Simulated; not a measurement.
# Ag6Sm2, a composed functional: a self-consistent calculation at fixed positions

Program: an electronic-structure code (development build), plane waves with its own PAW datasets. The cell is a known structure type with other elements put in, at an estimated volume. It was generated, and needn't be a real material.

## Input

Lengths are in Å, energies in eV and positions fractional. Keys for the starting density, mixing and convergence are left out.

```yaml
crystal:
  lattice:
    - [3.38334721, 5.33036248, 0.0]
    - [3.38334721, -5.33036248, 0.0]
    - [0.0, 0.0, -4.71423684]
  atoms:
    - { symbol: Ag, position: [0.3079, 0.1179, 0.75] }
    - { symbol: Ag, position: [0.6921, 0.8821, 0.25] }
    - { symbol: Ag, position: [0.1179, 0.3079, 0.25] }
    - { symbol: Ag, position: [0.8821, 0.6921, 0.75] }
    - { symbol: Ag, position: [0.8249, 0.1751, 0.75] }
    - { symbol: Ag, position: [0.1751, 0.8249, 0.25] }
    - { symbol: Sm, position: [0.3679, 0.6321, 0.75] }
    - { symbol: Sm, position: [0.6321, 0.3679, 0.25] }
kpoints:
  mp_grid: { grid: [3, 3, 4], shift: [0.5, 0.5, 0.0] }
magnetization:
  spin_polarized: false
scf:
  occupations: { method: cold, width: 0.0112 }
  lower_state_search: "off"
hamiltonian:
  pseudopotentials: { kind: paw }
  xc: { exchange: { rpw86: 0.77, pbe: 0.23 }, correlation: vwn5 }
basis:
  ecutwfc: 420
```

## Result

- Free energy: -62799.7038 eV per cell, -7849.9630 eV per atom (its zero depends on the PAW datasets)
- Energy extrapolated to zero smearing: -62799.7039 eV per cell
- Valence electrons: 146
- k-points at the start of the run: 12
- Spin: not polarised

Electrons near each atom are the smooth valence density's integral over a sphere (radii in Å: Ag 1.40, Sm 1.40). The spheres may overlap, only waves up to 11 Å⁻¹ are summed, and the values aren't ionic charges.

| Atom | Electrons |
|---|---|
| Ag 1 | 18.16 |
| Ag 2 | 18.16 |
| Ag 3 | 18.16 |
| Ag 4 | 18.16 |
| Ag 5 | 18.12 |
| Ag 6 | 18.12 |
| Sm 7 | 13.77 |
| Sm 8 | 13.77 |

Long-wave Fourier components of the smooth valence density, as its integral over the cell times exp(-iG·r), in electrons:

| h k l | d, Å | Re | Im |
|---|---|---|---|
| 0 1 0 | 5.713 | 10.5 | 0.00 |
| 1 0 0 | 5.713 | 10.5 | 0.00 |
| 1 -1 0 | 5.330 | 2.60 | 0.00 |
| 0 1 1 | 3.636 | 3.05 | 0.00 |
| 0 1 -1 | 3.636 | -3.05 | 0.00 |
| 1 0 1 | 3.636 | -3.05 | 0.00 |
| 1 0 -1 | 3.636 | 3.05 | 0.00 |
| 1 -1 1 | 3.531 | 9.69 | 0.00 |
| 1 -1 -1 | 3.531 | -9.69 | 0.00 |
| 1 1 0 | 3.383 | -2.29 | 0.00 |
| 1 -2 0 | 3.146 | -13.9 | 0.00 |
| 2 -1 0 | 3.146 | -13.9 | 0.00 |
| 0 2 0 | 2.857 | -31.9 | 0.00 |
| 2 0 0 | 2.857 | -31.9 | 0.00 |

This state isn't known to be the ground state.
